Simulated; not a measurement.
# CdSnCa2S4, a composed functional: a self-consistent calculation at fixed positions

Program: an electronic-structure code (development build), plane waves with its own PAW datasets. The cell is a known structure type with other elements put in, then strained and with its atoms displaced. It was generated, and needn't be a real material.

## Input

Lengths are in Å, energies in eV and positions fractional. Keys for the starting density, mixing and convergence are left out.

```yaml
crystal:
  lattice:
    - [4.487817, 4.794624, 0.06837]
    - [4.424108, -4.731856, 0.015504]
    - [4.420529, 0.005194, -4.678238]
  atoms:
    - { symbol: Cd, position: [0.007918, 0.987118, 0.500489] }
    - { symbol: Sn, position: [0.221199, 0.757796, 0.030018] }
    - { symbol: Ca, position: [0.811251, 0.246752, 0.978807] }
    - { symbol: Ca, position: [0.513218, 0.431707, 0.486748] }
    - { symbol: S, position: [0.664784, 0.890531, 0.908767] }
    - { symbol: S, position: [0.210979, 0.387503, 0.027587] }
    - { symbol: S, position: [0.306748, 0.071083, 0.541893] }
    - { symbol: S, position: [0.903747, 0.669849, 0.462315] }
kpoints:
  mp_grid: { grid: [4, 4, 4], shift: [0.0, 0.0, 0.0] }
magnetization:
  spin_polarized: false
scf:
  occupations: { method: gaussian, width: 0.1302 }
  lower_state_search: "off"
hamiltonian:
  pseudopotentials: { kind: paw }
  xc:
    exchange: { pbe: { weight: 1.0, kappa: 0.561, mu: 0.1116 } }
    correlation: { pbe: { weight: 1.0, beta: 0.0447 } }
basis:
  ecutwfc: 420
```

## Result

- Free energy: -21221.0911 eV per cell, -2652.6364 eV per atom (its zero depends on the PAW datasets)
- Energy extrapolated to zero smearing: -21221.0872 eV per cell
- Valence electrons: 78
- k-points at the start of the run: 36
- Spin: not polarised

Electrons near each atom are the smooth valence density's integral over a sphere (radii in Å: Cd 1.40, Sn 1.40, Ca 1.40, S 1.32). The spheres may overlap, only waves up to 11 Å⁻¹ are summed, and the values aren't ionic charges.

| Atom | Electrons |
|---|---|
| Cd 1 | 19.34 |
| Sn 2 | 12.47 |
| Ca 3 | 8.37 |
| Ca 4 | 8.53 |
| S 5 | 5.43 |
| S 6 | 5.37 |
| S 7 | 5.62 |
| S 8 | 5.56 |

Long-wave Fourier components of the smooth valence density, as its integral over the cell times exp(-iG·r), in electrons:

| h k l | d, Å | Re | Im |
|---|---|---|---|
| 1 0 0 | 5.433 | 15.4 | -6.47 |
| 0 1 0 | 5.345 | 12.9 | 3.67 |
| 1 0 1 | 5.333 | -11.8 | -5.17 |
| 0 1 1 | 5.321 | -9.52 | 7.52 |
| 1 -1 0 | 4.763 | 9.20 | -5.96 |
| 0 0 1 | 4.719 | -6.51 | 0.23 |
| 1 1 1 | 4.455 | -4.58 | -2.52 |
| 1 -1 -1 | 3.371 | -30.4 | 16.5 |
| 1 -1 1 | 3.334 | -34.3 | 17.2 |
| 2 0 1 | 3.276 | -34.9 | -5.79 |
| 1 1 0 | 3.267 | 23.6 | 3.50 |
| 0 2 1 | 3.232 | -31.7 | 5.79 |
| 1 1 2 | 3.213 | 23.6 | 0.14 |
| 2 -1 0 | 2.876 | 0.45 | 1.52 |

This state isn't known to be the ground state.
